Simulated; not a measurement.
# CH3F, a composed functional: a self-consistent calculation at fixed positions

Program: an electronic-structure code (development build), plane waves with its own PAW datasets. The system is an isolated atom, molecule or cluster in a periodic box.

## Input

Lengths are in Å, energies in eV and positions fractional. Keys for the starting density, mixing and convergence are left out.

```yaml
crystal:
  lattice:
    - [13.249243, 0.0, 0.0]
    - [0.0, 12.936446, 0.0]
    - [0.0, 0.0, 12.807108]
  atoms:
    - { symbol: C, position: [0.503001884, 0.484927672, 0.49102479] }
    - { symbol: H, position: [0.573584493, 0.472320448, 0.441136491] }
    - { symbol: H, position: [0.499146781, 0.563273966, 0.52463011] }
    - { symbol: H, position: [0.51941207, 0.436726034, 0.558863509] }
    - { symbol: F, position: [0.426415507, 0.450946179, 0.44310536] }
kpoints:
  mp_grid: { grid: [1, 1, 1], shift: [0.0, 0.0, 0.0] }
magnetization:
  spin_polarized: false
scf:
  occupations: { method: fermi_dirac }
  lower_state_search: "off"
hamiltonian:
  pseudopotentials: { kind: paw }
  xc: { exchange: { rpw86: 0.52, b88: 0.48 }, correlation: pbe }
basis:
  ecutwfc: 420
```

## Result

- Free energy: -1113.5068 eV per cell, -222.7014 eV per atom (its zero depends on the PAW datasets)
- Energy extrapolated to zero smearing: -1113.5068 eV per cell
- Valence electrons: 14
- k-points at the start of the run: 1
- Spin: not polarised

Electrons near each atom are the smooth valence density's integral over a sphere (radii in Å: C 1.06, H 0.66, F 0.96). The spheres may overlap, only waves up to 11 Å⁻¹ are summed, and the values aren't ionic charges.

| Atom | Electrons |
|---|---|
| C 1 | 5.25 |
| H 2 | 0.83 |
| H 3 | 0.87 |
| H 4 | 0.90 |
| F 5 | 6.96 |

Long-wave Fourier components of the smooth valence density, as its integral over the cell times exp(-iG·r), in electrons:

| h k l | d, Å | Re | Im |
|---|---|---|---|
| 1 0 0 | 13.249 | -12.9 | -2.53 |
| 0 1 0 | 12.936 | -13.2 | -2.66 |
| 0 0 1 | 12.807 | -13.1 | -2.54 |
| 1 1 0 | 9.256 | 11.3 | 4.73 |
| 1 -1 0 | 9.256 | 12.9 | -0.01 |
| 1 0 1 | 9.208 | 11.1 | 4.54 |
| 1 0 -1 | 9.208 | 13.0 | 0.12 |
| 0 1 1 | 9.101 | 11.6 | 4.86 |
| 0 1 -1 | 9.101 | 13.1 | 0.04 |
| 1 1 1 | 7.502 | -9.05 | -6.13 |
| 1 1 -1 | 7.502 | -12.2 | -2.58 |
| 1 -1 1 | 7.502 | -11.9 | -2.41 |
| 1 -1 -1 | 7.502 | -12.4 | 2.42 |
| 2 0 0 | 6.625 | 9.82 | 4.30 |

This state isn't known to be the ground state.
